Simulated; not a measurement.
# Ba2Au3S4, a composed functional: a self-consistent calculation at fixed positions

Program: an electronic-structure code (development build), plane waves with its own PAW datasets. The cell is a crystal's, with a point defect. It was generated, and needn't be a real material.

## Input

Lengths are in Å, energies in eV and positions fractional. Keys for the starting density, mixing and convergence are left out.

```yaml
crystal:
  lattice:
    - [-0.078033, 6.331156, -0.125873]
    - [6.478541, -0.078033, -0.036697]
    - [3.236973, 3.25251, -6.406706]
  atoms:
    - { symbol: Ba, position: [0.383918, 0.606389, 0.75476] }
    - { symbol: Ba, position: [0.639854, 0.369431, 0.261944] }
    - { symbol: Au, position: [0.000728, 0.475948, 0.502668] }
    - { symbol: Au, position: [0.986849, 0.993986, 0.486757] }
    - { symbol: Au, position: [0.989583, 0.026236, 0.989322] }
    - { symbol: S, position: [0.131429, 0.373807, 0.251527] }
    - { symbol: S, position: [0.375629, 0.145732, 0.751196] }
    - { symbol: S, position: [0.917914, 0.63433, 0.725781] }
    - { symbol: S, position: [0.593009, 0.853152, 0.283132] }
kpoints:
  mp_grid: { grid: [3, 3, 3], shift: [0.5, 0.0, 0.5] }
magnetization:
  spin_polarized: false
scf:
  occupations: { method: fermi_dirac }
  lower_state_search: "off"
hamiltonian:
  pseudopotentials: { kind: paw }
  xc: { exchange: r2scan, correlation: pbesol }
basis:
  ecutwfc: 500
```

## Result

- Free energy: -55124.8745 eV per cell, -6124.9861 eV per atom (its zero depends on the PAW datasets)
- Energy extrapolated to zero smearing: -55124.7815 eV per cell
- Valence electrons: 101
- k-points at the start of the run: 14
- Spin: not polarised

Electrons near each atom are the smooth valence density's integral over a sphere (radii in Å: Ba 1.40, Au 1.40, S 1.32). The spheres may overlap, only waves up to 11 Å⁻¹ are summed, and the values aren't ionic charges.

| Atom | Electrons |
|---|---|
| Ba 1 | 7.37 |
| Ba 2 | 7.33 |
| Au 3 | 18.07 |
| Au 4 | 18.08 |
| Au 5 | 17.92 |
| S 6 | 5.76 |
| S 7 | 5.44 |
| S 8 | 5.69 |
| S 9 | 5.31 |

Long-wave Fourier components of the smooth valence density, as its integral over the cell times exp(-iG·r), in electrons:

| h k l | d, Å | Re | Im |
|---|---|---|---|
| 0 0 1 | 6.321 | -19.0 | 0.10 |
| 0 1 1 | 5.793 | 7.79 | -2.70 |
| 1 0 1 | 5.750 | -5.85 | -1.04 |
| 0 1 0 | 5.736 | 5.53 | -5.13 |
| 1 0 0 | 5.569 | 39.3 | 1.14 |
| 1 -1 0 | 4.582 | 14.8 | 6.63 |
| 1 1 1 | 4.471 | 12.5 | -1.45 |
| 1 -1 1 | 3.747 | 17.9 | 1.34 |
| 1 1 2 | 3.715 | 18.0 | 2.65 |
| 1 -1 -1 | 3.675 | 8.82 | -0.14 |
| 1 1 0 | 3.588 | 9.09 | -1.13 |
| 1 0 2 | 3.574 | 44.8 | 3.92 |
| 0 1 2 | 3.552 | 20.2 | 2.21 |
| 0 1 -1 | 3.513 | 18.1 | -0.61 |

This state isn't known to be the ground state.
